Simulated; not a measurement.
# Bi4Th2, r2SCAN: a self-consistent calculation at fixed positions

Program: an electronic-structure code (development build), plane waves with its own PAW datasets. The cell is disordered. It was generated, and needn't be a real material.

## Input

Lengths are in Å, energies in eV and positions fractional. Keys for the starting density, mixing and convergence are left out.

```yaml
crystal:
  lattice:
    - [6.319344, 0.47869, -0.072319]
    - [0.632679, 5.853589, 0.438976]
    - [-0.446713, 0.237612, 5.868678]
  atoms:
    - { symbol: Bi, position: [0.948167, 0.868921, 0.339344] }
    - { symbol: Bi, position: [0.304728, 0.026596, 0.079074] }
    - { symbol: Bi, position: [0.635501, 0.576083, 0.15817] }
    - { symbol: Bi, position: [0.455231, 0.790563, 0.56349] }
    - { symbol: Th, position: [0.724427, 0.166268, 0.799415] }
    - { symbol: Th, position: [0.095829, 0.584758, 0.882654] }
kpoints:
  mp_grid: { grid: [3, 3, 3], shift: [0.0, 0.5, 0.0] }
magnetization:
  spin_polarized: false
scf:
  occupations: { method: fermi_dirac }
  lower_state_search: "off"
hamiltonian:
  pseudopotentials: { kind: paw }
  xc: r2scan
basis:
  ecutwfc: 500
```

## Result

- Free energy: -76132.7982 eV per cell, -12688.7997 eV per atom (its zero depends on the PAW datasets)
- Energy extrapolated to zero smearing: -76132.7013 eV per cell
- Valence electrons: 84
- k-points at the start of the run: 14
- Spin: not polarised

Electrons near each atom are the smooth valence density's integral over a sphere (radii in Å: Bi 1.40, Th 1.40). The spheres may overlap, only waves up to 11 Å⁻¹ are summed, and the values aren't ionic charges.

| Atom | Electrons |
|---|---|
| Bi 1 | 12.92 |
| Bi 2 | 12.97 |
| Bi 3 | 12.92 |
| Bi 4 | 12.90 |
| Th 5 | 8.43 |
| Th 6 | 8.46 |

Long-wave Fourier components of the smooth valence density, as the integral over the cell of the density times exp(-iG·r), in electrons:

| h k l | d, Å | Re | Im |
|---|---|---|---|
| 1 0 0 | 6.199 | -6.82 | 1.86 |
| 0 0 1 | 5.825 | 8.66 | -8.10 |
| 0 1 0 | 5.762 | 9.70 | 21.6 |
| 1 1 0 | 4.692 | 4.57 | -10.7 |
| 1 0 -1 | 4.487 | -1.53 | -2.07 |
| 0 1 1 | 4.376 | 3.52 | -14.9 |
| 1 0 1 | 4.038 | 2.95 | -6.38 |
| 1 -1 0 | 3.867 | 0.27 | -7.23 |
| 0 1 -1 | 3.865 | -12.9 | -8.62 |
| 1 1 1 | 3.692 | -12.6 | -4.20 |
| 1 1 -1 | 3.617 | 1.45 | -3.15 |
| 1 -1 -1 | 3.468 | 13.9 | 8.48 |
| 2 0 0 | 3.099 | 3.77 | 1.61 |
| 1 -1 1 | 3.021 | -14.5 | -31.1 |

This state isn't known to be the ground state.
